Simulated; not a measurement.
# I2O4Sr2Bi2, PBE: a self-consistent calculation at fixed positions

Program: an electronic-structure code (development build), plane waves with its own PAW datasets. The cell is strained, with displaced atoms. It was generated, and needn't be a real material.

## Input

Lengths are in Å, energies in eV and positions fractional. Keys for the starting density, mixing and convergence are left out.

```yaml
crystal:
  lattice:
    - [5.9086, 0.0814, -0.019557]
    - [2.860495, -6.861831, 0.005068]
    - [0.019104, 0.012585, -5.873178]
  atoms:
    - { symbol: I, position: [0.72924, 0.521914, 0.747405] }
    - { symbol: I, position: [0.262609, 0.480724, 0.257336] }
    - { symbol: O, position: [0.242396, 2.3e-05, 0.98144] }
    - { symbol: O, position: [0.762635, 0.991448, 0.493819] }
    - { symbol: O, position: [0.735024, 0.997982, 0.005042] }
    - { symbol: O, position: [0.24014, 0.997942, 0.49528] }
    - { symbol: Sr, position: [0.390078, 0.187632, 0.752294] }
    - { symbol: Sr, position: [0.604001, 0.826953, 0.246922] }
    - { symbol: Bi, position: [0.064958, 0.853136, 0.733946] }
    - { symbol: Bi, position: [0.901099, 0.163458, 0.242632] }
kpoints:
  mp_grid: { grid: [4, 3, 3], shift: [0.0, 0.0, 0.5] }
magnetization:
  spin_polarized: false
scf:
  occupations: { method: fermi_dirac }
  lower_state_search: "off"
hamiltonian:
  pseudopotentials: { kind: paw }
  xc: pbe
basis:
  ecutwfc: 420
```

## Result

- Free energy: -49184.7711 eV per cell, -4918.4771 eV per atom (its zero depends on the PAW datasets)
- Energy extrapolated to zero smearing: -49184.7711 eV per cell
- Valence electrons: 108
- k-points at the start of the run: 19
- Spin: not polarised

Electrons near each atom are the smooth valence density's integral over a sphere (radii in Å: I 1.40, O 0.95, Sr 1.40, Bi 1.40). The spheres may overlap, only waves up to 11 Å⁻¹ are summed, and the values aren't ionic charges.

| Atom | Electrons |
|---|---|
| I 1 | 15.12 |
| I 2 | 15.12 |
| O 3 | 5.60 |
| O 4 | 5.66 |
| O 5 | 5.63 |
| O 6 | 5.61 |
| Sr 7 | 8.11 |
| Sr 8 | 8.19 |
| Bi 9 | 12.68 |
| Bi 10 | 12.58 |

Long-wave Fourier components of the smooth valence density, as its integral over the cell times exp(-iG·r), in electrons:

| h k l | d, Å | Re | Im |
|---|---|---|---|
| 0 1 0 | 6.901 | 14.4 | -0.33 |
| 0 0 1 | 5.873 | -1.32 | 0.07 |
| 1 0 0 | 5.485 | 6.22 | 1.81 |
| 1 1 0 | 5.378 | 7.17 | 1.44 |
| 0 1 -1 | 4.482 | 9.50 | -1.93 |
| 0 1 1 | 4.463 | -8.44 | -1.06 |
| 1 0 1 | 4.024 | -8.20 | 1.66 |
| 1 0 -1 | 3.993 | 4.96 | 0.53 |
| 1 1 1 | 3.975 | 9.96 | -0.93 |
| 1 1 -1 | 3.958 | -12.8 | -1.14 |
| 1 -1 0 | 3.679 | 10.2 | 0.50 |
| 1 2 0 | 3.582 | 6.06 | 0.00 |
| 0 2 0 | 3.450 | 28.0 | 1.79 |
| 1 -1 1 | 3.128 | 45.4 | 4.79 |

This state isn't known to be the ground state.
